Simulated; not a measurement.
# FLi2, PBE: a self-consistent calculation at fixed positions

Program: an electronic-structure code (development build), plane waves with its own PAW datasets. The cell is a known structure type with other elements put in, at an estimated volume. It was generated, and needn't be a real material.

## Input

Lengths are in Å, energies in eV and positions fractional. Keys for the starting density, mixing and convergence are left out.

```yaml
crystal:
  lattice:
    - [0.0, 2.603501, 2.603501]
    - [2.603501, 0.0, 2.603501]
    - [2.603501, 2.603501, 0.0]
  atoms:
    - { symbol: F, position: [0.0, 0.0, 0.0] }
    - { symbol: Li, position: [0.25, 0.25, 0.25] }
    - { symbol: Li, position: [0.75, 0.75, 0.75] }
kpoints:
  mp_grid: { grid: [6, 6, 6], shift: [0.0, 0.0, 0.0] }
magnetization:
  spin_polarized: false
scf:
  occupations: { method: fermi_dirac }
  lower_state_search: "off"
hamiltonian:
  pseudopotentials: { kind: paw }
  xc: pbe
basis:
  ecutwfc: 420
```

## Result

- Free energy: -1219.2408 eV per cell, -406.4136 eV per atom (its zero depends on the PAW datasets)
- Energy extrapolated to zero smearing: -1219.2222 eV per cell
- Valence electrons: 13
- k-points at the start of the run: 16
- Spin: not polarised

Electrons near each atom are the smooth valence density's integral over a sphere (radii in Å: F 0.96, Li 1.40). The spheres may overlap, only waves up to 11 Å⁻¹ are summed, and the values aren't ionic charges.

| Atom | Electrons |
|---|---|
| F 1 | 6.67 |
| Li 2 | 2.73 |
| Li 3 | 2.73 |

Long-wave Fourier components of the smooth valence density, as its integral over the cell times exp(-iG·r), in electrons:

| h k l | d, Å | Re | Im |
|---|---|---|---|
| 0 0 1 | 3.006 | 5.42 | 0.00 |
| 0 1 0 | 3.006 | 5.42 | 0.00 |
| 1 0 0 | 3.006 | 5.42 | 0.00 |
| 1 1 1 | 3.006 | 5.42 | 0.00 |
| 0 1 1 | 2.603 | 1.67 | 0.00 |
| 1 0 1 | 2.603 | 1.67 | 0.00 |
| 1 1 0 | 2.603 | 1.67 | 0.00 |
| 0 1 -1 | 1.841 | 6.44 | 0.00 |
| 1 0 -1 | 1.841 | 6.44 | 0.00 |
| 1 1 2 | 1.841 | 6.44 | 0.00 |
| 1 -1 0 | 1.841 | 6.44 | 0.00 |
| 1 2 1 | 1.841 | 6.44 | 0.00 |
| 2 1 1 | 1.841 | 6.44 | 0.00 |
| 0 1 2 | 1.570 | 2.82 | 0.00 |

This state isn't known to be the ground state.
